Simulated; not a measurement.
# Ti2As2Se2, PBE: a self-consistent calculation at fixed positions

Program: an electronic-structure code (development build), plane waves with its own PAW datasets. The cell is a known structure type with other elements put in, then strained and with its atoms displaced. It was generated, and needn't be a real material.

## Input

Lengths are in Å, energies in eV and positions fractional. Keys for the starting density, mixing and convergence are left out.

```yaml
crystal:
  lattice:
    - [-0.014327, 5.160019, -0.025642]
    - [3.460902, -0.009752, 0.011108]
    - [1.7034, 2.606383, -6.299718]
  atoms:
    - { symbol: Ti, position: [0.151785, 0.621799, 0.704746] }
    - { symbol: Ti, position: [0.856865, 0.328099, 0.295153] }
    - { symbol: As, position: [0.27764, 0.023706, 0.972406] }
    - { symbol: As, position: [0.80331, 0.99234, 0.968331] }
    - { symbol: Se, position: [0.288718, 0.338583, 0.436957] }
    - { symbol: Se, position: [0.80622, 0.716503, 0.547702] }
kpoints:
  mp_grid: { grid: [4, 5, 3], shift: [0.0, 0.5, 0.5] }
magnetization:
  spin_polarized: false
scf:
  occupations: { method: fermi_dirac }
  lower_state_search: "off"
hamiltonian:
  pseudopotentials: { kind: paw }
  xc: pbe
basis:
  ecutwfc: 420
```

## Result

- Free energy: -25652.7249 eV per cell, -4275.4541 eV per atom (its zero depends on the PAW datasets)
- Energy extrapolated to zero smearing: -25652.6744 eV per cell
- Valence electrons: 86
- k-points at the start of the run: 31
- Spin: not polarised

Electrons near each atom are the smooth valence density's integral over a sphere (radii in Å: Ti 1.40, As 1.40, Se 1.40). The spheres may overlap, only waves up to 11 Å⁻¹ are summed, and the values aren't ionic charges.

| Atom | Electrons |
|---|---|
| Ti 1 | 11.31 |
| Ti 2 | 10.96 |
| As 3 | 14.08 |
| As 4 | 14.12 |
| Se 5 | 15.32 |
| Se 6 | 15.36 |

Long-wave Fourier components of the smooth valence density, as its integral over the cell times exp(-iG·r), in electrons:

| h k l | d, Å | Re | Im |
|---|---|---|---|
| 0 0 1 | 6.292 | -6.51 | 3.71 |
| 1 0 1 | 4.791 | 2.87 | 2.23 |
| 1 0 0 | 4.758 | 14.8 | -1.30 |
| 0 1 0 | 3.342 | 3.34 | -1.07 |
| 0 1 1 | 3.332 | 12.7 | 1.24 |
| 1 0 2 | 3.271 | 1.97 | -2.55 |
| 1 0 -1 | 3.239 | -6.43 | -2.77 |
| 0 0 2 | 3.146 | 23.7 | 9.17 |
| 1 -1 0 | 2.882 | 8.69 | -0.52 |
| 1 1 1 | 2.867 | 4.79 | -10.5 |
| 0 1 -1 | 2.678 | 43.2 | -5.25 |
| 0 1 2 | 2.661 | 35.5 | 7.22 |
| 1 -1 1 | 2.631 | -7.37 | 0.31 |
| 1 -1 -1 | 2.609 | -12.5 | 1.42 |

This state isn't known to be the ground state.
